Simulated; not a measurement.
# Y2Ge2Al2, r2SCAN: a self-consistent calculation at fixed positions

Program: an electronic-structure code (development build), plane waves with its own PAW datasets. The cell matches entry 9007848 of the Crystallography Open Database, at 1.050 times its volume per atom.

## Input

Lengths are in Å, energies in eV and positions fractional. Keys for the starting density, mixing and convergence are left out.

```yaml
crystal:
  lattice:
    - [2.05815392, 5.30493949, 0.0]
    - [2.05815392, -5.30493949, 0.0]
    - [0.0, 0.0, -5.85840119]
  atoms:
    - { symbol: "Y", position: [0.3099, 0.6901, 0.75] }
    - { symbol: "Y", position: [0.6901, 0.3099, 0.25] }
    - { symbol: Ge, position: [0.6058, 0.3942, 0.75] }
    - { symbol: Ge, position: [0.3942, 0.6058, 0.25] }
    - { symbol: Al, position: [0.0, 0.0, 0.0] }
    - { symbol: Al, position: [0.0, 0.0, 0.5] }
kpoints:
  mp_grid: { grid: [5, 5, 3], shift: [0.5, 0.5, 0.5] }
magnetization:
  spin_polarized: false
scf:
  occupations: { method: cold, width: 0.0552 }
  lower_state_search: "off"
hamiltonian:
  pseudopotentials: { kind: paw }
  xc: r2scan
basis:
  ecutwfc: 500
```

## Result

- Free energy: -17410.4174 eV per cell, -2901.7362 eV per atom (its zero depends on the PAW datasets)
- Energy extrapolated to zero smearing: -17410.4170 eV per cell
- Valence electrons: 56
- k-points at the start of the run: 18
- Spin: not polarised

Electrons near each atom are the smooth valence density's integral over a sphere (radii in Å: Y 1.40, Ge 1.40, Al 1.40). The spheres may overlap, only waves up to 11 Å⁻¹ are summed, and the values aren't ionic charges.

| Atom | Electrons |
|---|---|
| Y 1 | 8.84 |
| Y 2 | 8.84 |
| Ge 3 | 13.11 |
| Ge 4 | 13.11 |
| Al 5 | 2.03 |
| Al 6 | 2.03 |

Long-wave Fourier components of the smooth valence density, as its integral over the cell times exp(-iG·r), in electrons:

| h k l | d, Å | Re | Im |
|---|---|---|---|
| 1 -1 0 | 5.305 | -2.69 | 0.00 |
| 1 -1 1 | 3.932 | 12.2 | 0.00 |
| 1 -1 -1 | 3.932 | -12.2 | 0.00 |
| 0 1 0 | 3.838 | -20.1 | 0.00 |
| 1 0 0 | 3.838 | -20.1 | 0.00 |
| 0 1 1 | 3.210 | 2.11 | 0.00 |
| 0 1 -1 | 3.210 | -2.11 | 0.00 |
| 1 0 1 | 3.210 | -2.11 | 0.00 |
| 1 0 -1 | 3.210 | 2.11 | 0.00 |
| 0 0 2 | 2.929 | -28.4 | 0.00 |
| 1 -2 0 | 2.683 | 16.1 | 0.00 |
| 2 -1 0 | 2.683 | 16.1 | 0.00 |
| 2 -2 0 | 2.652 | -15.0 | 0.00 |
| 1 -1 2 | 2.564 | 2.31 | 0.00 |

This state isn't known to be the ground state.
